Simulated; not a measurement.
# ZrOs, r2SCAN: a self-consistent calculation at fixed positions

Program: an electronic-structure code (development build), plane waves with its own PAW datasets. The cell matches entry 1523503 of the Crystallography Open Database, at 1.016 times its volume per atom.

## Input

Lengths are in Å, energies in eV and positions fractional. Keys for the starting density, mixing and convergence are left out.

```yaml
crystal:
  lattice:
    - [3.280817, 0.0, 0.0]
    - [0.0, 3.280817, 0.0]
    - [0.0, 0.0, 3.280817]
  atoms:
    - { symbol: Zr, position: [0.5, 0.5, 0.5] }
    - { symbol: Os, position: [0.0, 0.0, 0.0] }
kpoints:
  mp_grid: { grid: [6, 6, 6], shift: [0.5, 0.5, 0.5] }
magnetization:
  spin_polarized: false
scf:
  occupations: { method: cold, width: 0.0393 }
  lower_state_search: "off"
hamiltonian:
  pseudopotentials: { kind: paw }
  xc: r2scan
basis:
  ecutwfc: 500
```

## Result

- Free energy: -15593.9247 eV per cell, -7796.9624 eV per atom (its zero depends on the PAW datasets)
- Energy extrapolated to zero smearing: -15593.9247 eV per cell
- Valence electrons: 28
- k-points at the start of the run: 10
- Spin: not polarised

Electrons near each atom are the smooth valence density's integral over a sphere (radii in Å: Zr 1.40, Os 1.40). The spheres may overlap, only waves up to 11 Å⁻¹ are summed, and the values aren't ionic charges.

| Atom | Electrons |
|---|---|
| Zr 1 | 10.18 |
| Os 2 | 14.91 |

Long-wave Fourier components of the smooth valence density, as its integral over the cell times exp(-iG·r), in electrons:

| h k l | d, Å | Re | Im |
|---|---|---|---|
| 0 0 1 | 3.281 | 3.43 | 0.00 |
| 0 1 0 | 3.281 | 3.43 | 0.00 |
| 1 0 0 | 3.281 | 3.43 | 0.00 |
| 0 1 1 | 2.320 | 10.6 | 0.00 |
| 0 1 -1 | 2.320 | 10.6 | 0.00 |
| 1 0 1 | 2.320 | 10.6 | 0.00 |
| 1 0 -1 | 2.320 | 10.6 | 0.00 |
| 1 1 0 | 2.320 | 10.6 | 0.00 |
| 1 -1 0 | 2.320 | 10.6 | 0.00 |
| 1 1 1 | 1.894 | 1.69 | 0.00 |
| 1 1 -1 | 1.894 | 1.69 | 0.00 |
| 1 -1 1 | 1.894 | 1.69 | 0.00 |
| 1 -1 -1 | 1.894 | 1.69 | 0.00 |
| 0 0 2 | 1.640 | 5.13 | 0.00 |

This state isn't known to be the ground state.
